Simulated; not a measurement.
# Sn6Ti10, r2SCAN: a self-consistent calculation at fixed positions

Program: an electronic-structure code (development build), plane waves with its own PAW datasets. The cell is a slab in vacuum. It was generated, and needn't be a real material.

## Input

Lengths are in Å, energies in eV and positions fractional. Keys for the starting density, mixing and convergence are left out.

```yaml
crystal:
  lattice:
    - [8.012716, 0.0, 0.0]
    - [-4.008939, 8.81302, 0.0]
    - [0.0, 0.0, 20.5763285]
  atoms:
    - { symbol: Sn, position: [0.522662, 0.864503, 0.45988958] }
    - { symbol: Sn, position: [0.521666, 0.454114, 0.47343527] }
    - { symbol: Sn, position: [0.83757, 0.253637, 0.58690395] }
    - { symbol: Sn, position: [0.251238, 0.697331, 0.57429528] }
    - { symbol: Sn, position: [0.231992, 0.122419, 0.55069917] }
    - { symbol: Sn, position: [0.973986, 0.314332, 0.44249756] }
    - { symbol: Ti, position: [0.178095, 0.37956, 0.54944931] }
    - { symbol: Ti, position: [0.494454, 0.984194, 0.57915353] }
    - { symbol: Ti, position: [0.564951, 0.164255, 0.4805748] }
    - { symbol: Ti, position: [0.26216, 0.569462, 0.44760079] }
    - { symbol: Ti, position: [0.141031, 0.865508, 0.46217711] }
    - { symbol: Ti, position: [0.210817, 0.2186, 0.41309605] }
    - { symbol: Ti, position: [0.888471, 0.998703, 0.50903852] }
    - { symbol: Ti, position: [0.597399, 0.673287, 0.56520215] }
    - { symbol: Ti, position: [0.744028, 0.726952, 0.41901692] }
    - { symbol: Ti, position: [0.879242, 0.528169, 0.51965146] }
kpoints:
  mp_grid: { grid: [3, 2, 1], shift: [0.0, 0.0, 0.0] }
magnetization:
  spin_polarized: false
scf:
  occupations: { method: fermi_dirac }
  lower_state_search: "off"
hamiltonian:
  pseudopotentials: { kind: paw }
  xc: r2scan
efield:
  axis: 3
  dipole_correction: true
  amplitude: -0.195
basis:
  ecutwfc: 500
```

## Result

- Free energy: -61264.4831 eV per cell, -3829.0302 eV per atom (its zero depends on the PAW datasets)
- Energy extrapolated to zero smearing: -61264.0596 eV per cell
- Valence electrons: 204
- k-points at the start of the run: 4
- Spin: not polarised

Electrons near each atom are the smooth valence density's integral over a sphere (radii in Å: Sn 1.40, Ti 1.40). The spheres may overlap, only waves up to 11 Å⁻¹ are summed, and the values aren't ionic charges.

| Atom | Electrons |
|---|---|
| Sn 1 | 12.49 |
| Sn 2 | 12.52 |
| Sn 3 | 12.38 |
| Sn 4 | 12.41 |
| Sn 5 | 12.44 |
| Sn 6 | 12.55 |
| Ti 7 | 10.92 |
| Ti 8 | 10.77 |
| Ti 9 | 10.70 |
| Ti 10 | 10.81 |
| Ti 11 | 10.48 |
| Ti 12 | 10.64 |
| Ti 13 | 10.63 |
| Ti 14 | 10.56 |
| Ti 15 | 10.58 |
| Ti 16 | 10.56 |

Long-wave Fourier components of the smooth valence density, as its integral over the cell times exp(-iG·r), in electrons:

| h k l | d, Å | Re | Im |
|---|---|---|---|
| 0 0 1 | 20.576 | -188 | 3.40 |
| 0 0 2 | 10.288 | 146 | -4.75 |
| 0 1 0 | 8.813 | -2.57 | -6.75 |
| 0 1 1 | 8.101 | 3.90 | 9.00 |
| 0 1 -1 | 8.101 | 1.21 | 2.81 |
| 1 -1 0 | 7.295 | -4.31 | 25.3 |
| 1 0 0 | 7.294 | -4.88 | -12.9 |
| 1 -1 1 | 6.876 | 1.28 | -36.2 |
| 1 -1 -1 | 6.876 | 5.58 | -7.81 |
| 1 0 1 | 6.875 | 4.67 | 9.32 |
| 1 0 -1 | 6.875 | 4.97 | 14.0 |
| 0 0 3 | 6.859 | -89.8 | 3.08 |
| 0 1 2 | 6.693 | -4.91 | -9.07 |
| 0 1 -2 | 6.693 | 0.06 | 1.41 |

This state isn't known to be the ground state.
